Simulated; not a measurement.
# SrBO4Si, ωPBEh: a self-consistent calculation at fixed positions

Program: an electronic-structure code (development build), plane waves with its own PAW datasets. The cell is a known structure type with other elements put in, at an estimated volume. It was generated, and needn't be a real material.

## Input

Lengths are in Å, energies in eV and positions fractional. Keys for the starting density, mixing and convergence are left out.

```yaml
crystal:
  lattice:
    - [0.0, 4.775547, 0.0]
    - [4.775547, 0.0, 0.0]
    - [2.387773, 2.387773, -3.695945]
  atoms:
    - { symbol: Sr, position: [0.5, 0.5, 0.0] }
    - { symbol: B, position: [0.75, 0.25, 0.5] }
    - { symbol: O, position: [0.283, 0.3984, 0.743] }
    - { symbol: O, position: [0.6016, 0.026, 0.257] }
    - { symbol: O, position: [0.974, 0.8586, 0.743] }
    - { symbol: O, position: [0.1414, 0.717, 0.257] }
    - { symbol: Si, position: [0.0, 0.0, 0.0] }
kpoints:
  mp_grid: { grid: [3, 3, 3], shift: [0, 0, 0] }
magnetization:
  spin_polarized: false
scf:
  occupations: { method: fermi_dirac }
hamiltonian:
  pseudopotentials: { kind: paw }
  xc: wpbeh
basis:
  ecutwfc: 420
```

## Result

The hybrid ran on the mesh above. Its free energy and density were then corrected to a 5×5×5 mesh, by adding the change that a PBE run showed between the two meshes.

- Free energy: -6605.4755 eV per cell, -943.6394 eV per atom (its zero depends on the PAW datasets)
- Valence electrons: 41
- k-points at the start of the run: 6
- Spin: not polarised

Electrons near each atom are the smooth valence density's integral over a sphere (radii in Å: Sr 1.40, B 1.15, O 0.95, Si 1.40). The spheres may overlap, only waves up to 11 Å⁻¹ are summed, and the values aren't ionic charges.

| Atom | Electrons |
|---|---|
| Sr 1 | 8.48 |
| B 2 | 1.90 |
| O 3 | 5.67 |
| O 4 | 5.67 |
| O 5 | 5.67 |
| O 6 | 5.67 |
| Si 7 | 5.33 |

Long-wave Fourier components of the smooth valence density, as its integral over the cell times exp(-iG·r), in electrons:

| h k l | d, Å | Re | Im |
|---|---|---|---|
| 0 1 1 | 4.011 | -1.41 | -3.57 |
| 1 0 0 | 4.011 | -1.41 | -3.57 |
| 0 1 0 | 4.011 | -1.41 | 3.57 |
| 1 0 1 | 4.011 | -1.41 | 3.57 |
| 0 0 1 | 3.696 | 4.95 | 0.00 |
| 1 1 1 | 3.377 | 3.90 | 0.00 |
| 1 -1 0 | 3.377 | 3.90 | 0.00 |
| 1 1 0 | 2.493 | 4.90 | 12.8 |
| 1 -1 1 | 2.493 | 4.90 | 12.8 |
| 1 -1 -1 | 2.493 | 4.90 | -12.8 |
| 1 1 2 | 2.493 | 4.90 | -12.8 |
| 0 2 1 | 2.388 | -5.61 | 0.00 |
| 2 0 1 | 2.388 | -5.61 | 0.00 |
| 0 1 2 | 2.190 | -4.93 | -3.54 |

This state isn't known to be the ground state.
